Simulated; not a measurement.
# Li4S8Ga4, PBE: a self-consistent calculation at fixed positions

Program: an electronic-structure code (development build), plane waves with its own PAW datasets. The cell is a known structure type with other elements put in, then strained and with its atoms displaced. It was generated, and needn't be a real material.

## Input

Lengths are in Å, energies in eV and positions fractional. Keys for the starting density, mixing and convergence are left out.

```yaml
crystal:
  lattice:
    - [6.518246, 0.016494, -0.037359]
    - [0.019887, 7.850458, -0.004973]
    - [-0.035735, -0.003945, 6.224816]
  atoms:
    - { symbol: Li, position: [0.390785, 0.877832, 0.1035] }
    - { symbol: Li, position: [0.576848, 0.123716, 0.63976] }
    - { symbol: Li, position: [0.095907, 0.362984, 0.658734] }
    - { symbol: Li, position: [0.911434, 0.613775, 0.186381] }
    - { symbol: S, position: [0.889852, 0.633095, 0.492434] }
    - { symbol: S, position: [0.097916, 0.348833, 0.98847] }
    - { symbol: S, position: [0.592772, 0.122568, 0.009053] }
    - { symbol: S, position: [0.423346, 0.845986, 0.52539] }
    - { symbol: S, position: [0.061186, 0.886382, 0.007622] }
    - { symbol: S, position: [0.917023, 0.095588, 0.54724] }
    - { symbol: S, position: [0.429275, 0.409282, 0.512368] }
    - { symbol: S, position: [0.608371, 0.611291, 0.98827] }
    - { symbol: Ga, position: [0.088438, 0.871779, 0.62888] }
    - { symbol: Ga, position: [0.934853, 0.108381, 0.131077] }
    - { symbol: Ga, position: [0.443843, 0.394418, 0.130368] }
    - { symbol: Ga, position: [0.578562, 0.613356, 0.639832] }
kpoints:
  mp_grid: { grid: [3, 3, 3], shift: [0.0, 0.0, 0.0] }
magnetization:
  spin_polarized: false
scf:
  occupations: { method: fermi_dirac, width: 0.1084 }
  lower_state_search: "off"
hamiltonian:
  pseudopotentials: { kind: paw }
  xc: pbe
basis:
  ecutwfc: 420
```

## Result

- Free energy: -23180.9374 eV per cell, -1448.8086 eV per atom (its zero depends on the PAW datasets)
- Energy extrapolated to zero smearing: -23180.9374 eV per cell
- Valence electrons: 112
- k-points at the start of the run: 14
- Spin: not polarised

Electrons near each atom are the smooth valence density's integral over a sphere (radii in Å: Li 1.40, S 1.32, Ga 1.40). The spheres may overlap, only waves up to 11 Å⁻¹ are summed, and the values aren't ionic charges.

| Atom | Electrons |
|---|---|
| Li 1 | 2.87 |
| Li 2 | 2.95 |
| Li 3 | 3.13 |
| Li 4 | 3.39 |
| S 5 | 5.49 |
| S 6 | 5.39 |
| S 7 | 5.36 |
| S 8 | 5.45 |
| S 9 | 5.57 |
| S 10 | 5.43 |
| S 11 | 5.58 |
| S 12 | 5.51 |
| Ga 13 | 12.31 |
| Ga 14 | 12.29 |
| Ga 15 | 12.10 |
| Ga 16 | 12.87 |

Long-wave Fourier components of the smooth valence density, as the integral over the cell of the density times exp(-iG·r), in electrons:

| h k l | d, Å | Re | Im |
|---|---|---|---|
| 0 1 0 | 7.850 | -0.79 | 2.61 |
| 1 0 0 | 6.518 | -0.63 | 1.91 |
| 0 0 1 | 6.224 | 0.66 | 3.20 |
| 1 1 0 | 5.027 | 27.1 | -1.89 |
| 1 -1 0 | 5.002 | 27.4 | -1.54 |
| 0 1 -1 | 4.880 | 17.1 | -18.9 |
| 0 1 1 | 4.875 | -13.7 | -18.2 |
| 1 0 -1 | 4.527 | -0.63 | 1.53 |
| 1 0 1 | 4.476 | 1.60 | -0.85 |
| 1 1 -1 | 3.929 | -8.68 | 6.23 |
| 0 2 0 | 3.925 | 7.07 | -0.51 |
| 1 -1 -1 | 3.915 | -3.48 | 7.55 |
| 1 1 1 | 3.893 | 9.07 | 5.72 |
| 1 -1 1 | 3.884 | 6.26 | 6.38 |

This state isn't known to be the ground state.
